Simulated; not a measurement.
# CuAgF3, r2SCANh: a self-consistent calculation at fixed positions

Program: an electronic-structure code (development build), plane waves with its own PAW datasets. The cell is a known structure type with other elements put in, at an estimated volume. It was generated, and needn't be a real material.

## Input

Lengths are in Å, energies in eV and positions fractional. Keys for the starting density, mixing and convergence are left out.

```yaml
crystal:
  lattice:
    - [3.894018, 0.0, 0.0]
    - [0.0, 3.894018, 0.0]
    - [0.0, 0.0, 3.894018]
  atoms:
    - { symbol: Cu, position: [0.5, 0.5, 0.5], spin: 1.0 }
    - { symbol: Ag, position: [0.0, 0.0, 0.0] }
    - { symbol: F, position: [0.5, 0.5, 0.0] }
    - { symbol: F, position: [0.0, 0.5, 0.5] }
    - { symbol: F, position: [0.5, 0.0, 0.5] }
kpoints:
  mp_grid: { grid: [3, 3, 3], shift: [0, 0, 0] }
magnetization:
  spin_polarized: true
scf:
  occupations: { method: fermi_dirac }
hamiltonian:
  pseudopotentials: { kind: paw }
  xc: r2scanh
basis:
  ecutwfc: 500
```

## Result

The hybrid ran on the mesh above. Its free energy and density were then corrected to a 5×5×5 mesh, by adding the change that an r2SCAN run showed between the two meshes.

- Free energy: -16661.7204 eV per cell, -3332.3441 eV per atom (its zero depends on the PAW datasets)
- Valence electrons: 59
- k-points at the start of the run: 4
- Spin: collinear
- Total spin moment of the cell: about 1.0 μB

Electrons near each atom are the smooth valence density's integral over a sphere (radii in Å: Cu 1.40, Ag 1.40, F 0.96). The spheres may overlap, only waves up to 11 Å⁻¹ are summed, and the values aren't ionic charges. The spin moments are the program's own, from other spheres that don't overlap.

| Atom | Electrons | Spin moment, μB |
|---|---|---|
| Cu 1 | 19.25 | 0.78 |
| Ag 2 | 17.70 | 0.00 |
| F 3 | 6.76 | 0.09 |
| F 4 | 6.76 | 0.09 |
| F 5 | 6.76 | 0.09 |

Long-wave Fourier components of the smooth valence density, as the integral over the cell of the density times exp(-iG·r), in electrons:

| h k l | d, Å | Re | Im |
|---|---|---|---|
| 0 0 1 | 3.894 | -7.23 | 0.00 |
| 0 1 0 | 3.894 | -7.23 | 0.00 |
| 1 0 0 | 3.894 | -7.23 | 0.00 |
| 0 1 1 | 2.753 | 20.5 | 0.00 |
| 0 1 -1 | 2.753 | 20.5 | 0.00 |
| 1 0 1 | 2.753 | 20.5 | 0.00 |
| 1 0 -1 | 2.753 | 20.5 | 0.00 |
| 1 1 0 | 2.753 | 20.5 | 0.00 |
| 1 -1 0 | 2.753 | 20.5 | 0.00 |
| 1 1 1 | 2.248 | 11.0 | 0.00 |
| 1 1 -1 | 2.248 | 11.0 | 0.00 |
| 1 -1 1 | 2.248 | 11.0 | 0.00 |
| 1 -1 -1 | 2.248 | 11.0 | 0.00 |
| 0 0 2 | 1.947 | 31.1 | 0.00 |

This state isn't known to be the ground state. The atoms' spin moments are those before the correction to the finer mesh.
